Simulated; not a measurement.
# Ce2O2Pt, r2SCAN +U: a self-consistent calculation at fixed positions

Program: an electronic-structure code (development build), plane waves with its own PAW datasets. The cell is a known structure type with other elements put in, then strained and with its atoms displaced. It was generated, and needn't be a real material.

## Input

Lengths are in Å, energies in eV and positions fractional. Keys for the starting density, mixing and convergence are left out.

```yaml
crystal:
  lattice:
    - [-0.049171, 3.239358, 0.043689]
    - [4.983593, -0.072282, 0.058426]
    - [2.406122, 1.516387, -5.102785]
  atoms:
    - { symbol: Ce, position: [0.342765, 0.334279, 0.356204], spin: 1.0 }
    - { symbol: Ce, position: [0.707119, 0.679727, 0.646938], spin: -1.0 }
    - { symbol: O, position: [0.347178, 0.850787, 0.280575] }
    - { symbol: O, position: [0.638766, 0.139695, 0.721961] }
    - { symbol: Pt, position: [0.968568, 0.974067, 0.997165] }
kpoints:
  mp_grid: { grid: [6, 4, 4], shift: [0.5, 0.0, 0.0] }
magnetization:
  spin_polarized: true
scf:
  occupations: { method: fermi_dirac }
hamiltonian:
  pseudopotentials: { kind: paw }
  xc: r2scan
  hubbard:
    projectors: all-electron-ortho-atomic
    sites: [{ species: Ce, l: f, u_eff: 7.27 }]
basis:
  ecutwfc: 500
```

## Result

- Free energy: -26853.3697 eV per cell, -5370.6739 eV per atom (its zero depends on the PAW datasets)
- Energy extrapolated to zero smearing: -26853.3311 eV per cell
- Valence electrons: 54
- k-points at the start of the run: 48
- Spin: collinear
- Total spin moment of the cell: about -1.0 μB

Electrons near each atom are the smooth valence density's integral over a sphere (radii in Å: Ce 1.40, O 0.95, Pt 1.40). The spheres may overlap, only waves up to 11 Å⁻¹ are summed, and the values aren't ionic charges. The spin moments are the program's own, from other spheres that don't overlap.

| Atom | Electrons | Spin moment, μB |
|---|---|---|
| Ce 1 | 9.51 | 0.98 |
| Ce 2 | 9.51 | -1.02 |
| O 3 | 5.72 | -0.12 |
| O 4 | 5.74 | -0.10 |
| Pt 5 | 17.02 | -0.52 |

Long-wave Fourier components of the smooth valence density, as its integral over the cell times exp(-iG·r), in electrons:

| h k l | d, Å | Re | Im |
|---|---|---|---|
| 0 0 1 | 5.151 | 2.83 | 0.39 |
| 0 1 0 | 4.527 | 13.4 | 2.84 |
| 0 1 1 | 4.442 | 14.6 | 3.04 |
| 1 0 0 | 3.113 | 1.71 | 2.61 |
| 1 0 1 | 3.065 | 0.66 | 2.91 |
| 0 1 -1 | 2.860 | 10.9 | 0.93 |
| 0 1 2 | 2.796 | 10.4 | 1.40 |
| 1 -1 0 | 2.753 | 9.23 | -0.68 |
| 1 1 1 | 2.678 | 7.89 | 1.51 |
| 0 0 2 | 2.576 | 0.16 | 0.49 |
| 0 2 1 | 2.490 | 22.0 | 2.72 |
| 1 -1 -1 | 2.438 | 6.22 | 0.56 |
| 1 -1 1 | 2.418 | 6.69 | 0.85 |
| 1 1 0 | 2.411 | 6.39 | 3.85 |

This state isn't known to be the ground state. An open f shell has many self-consistent states, and a run often ends in a higher one.
